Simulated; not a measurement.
# TiClO4, r2SCAN: a self-consistent calculation at fixed positions

Program: an electronic-structure code (development build), plane waves with its own PAW datasets. The cell is a known structure type with other elements put in, at an estimated volume. It was generated, and needn't be a real material.

## Input

Lengths are in Å, energies in eV and positions fractional. Keys for the starting density, mixing and convergence are left out.

```yaml
crystal:
  lattice:
    - [0.0, 3.4184186, 3.4184186]
    - [3.4184186, 0.0, 3.4184186]
    - [3.4184186, 3.4184186, 0.0]
  atoms:
    - { symbol: Ti, position: [0.5, 0.5, 0.5] }
    - { symbol: Cl, position: [0.0, 0.0, 0.0] }
    - { symbol: O, position: [0.127, 0.127, 0.127] }
    - { symbol: O, position: [0.619, 0.127, 0.127] }
    - { symbol: O, position: [0.127, 0.127, 0.619] }
    - { symbol: O, position: [0.127, 0.619, 0.127] }
kpoints:
  mp_grid: { grid: [5, 5, 5], shift: [0.0, 0.0, 0.0] }
magnetization:
  spin_polarized: false
scf:
  occupations: { method: fermi_dirac }
  lower_state_search: "off"
hamiltonian:
  pseudopotentials: { kind: paw }
  xc: r2scan
basis:
  ecutwfc: 500
```

## Result

- Free energy: -5848.2733 eV per cell, -974.7122 eV per atom (its zero depends on the PAW datasets)
- Energy extrapolated to zero smearing: -5848.1361 eV per cell
- Valence electrons: 43
- k-points at the start of the run: 10
- Spin: not polarised

Electrons near each atom are the smooth valence density's integral over a sphere (radii in Å: Ti 1.40, Cl 1.28, O 0.95). The spheres may overlap, only waves up to 11 Å⁻¹ are summed, and the values aren't ionic charges.

| Atom | Electrons |
|---|---|
| Ti 1 | 10.37 |
| Cl 2 | 9.83 |
| O 3 | 5.86 |
| O 4 | 5.86 |
| O 5 | 5.86 |
| O 6 | 5.86 |

Long-wave Fourier components of the smooth valence density, as its integral over the cell times exp(-iG·r), in electrons:

| h k l | d, Å | Re | Im |
|---|---|---|---|
| 0 1 0 | 3.947 | 2.37 | -7.32 |
| 1 0 0 | 3.947 | 2.37 | -7.32 |
| 1 1 1 | 3.947 | 2.37 | 7.32 |
| 0 0 1 | 3.947 | 2.37 | -7.32 |
| 0 1 1 | 3.418 | 11.1 | 0.00 |
| 1 0 1 | 3.418 | 11.1 | 0.00 |
| 1 1 0 | 3.418 | 11.1 | 0.00 |
| 1 2 1 | 2.417 | 8.13 | 0.00 |
| 2 1 1 | 2.417 | 8.13 | 0.00 |
| 0 1 -1 | 2.417 | 8.13 | 0.00 |
| 1 0 -1 | 2.417 | 8.13 | 0.00 |
| 1 1 2 | 2.417 | 8.13 | 0.00 |
| 1 -1 0 | 2.417 | 8.13 | 0.00 |
| 0 2 1 | 2.061 | -8.28 | -4.48 |

This state isn't known to be the ground state.
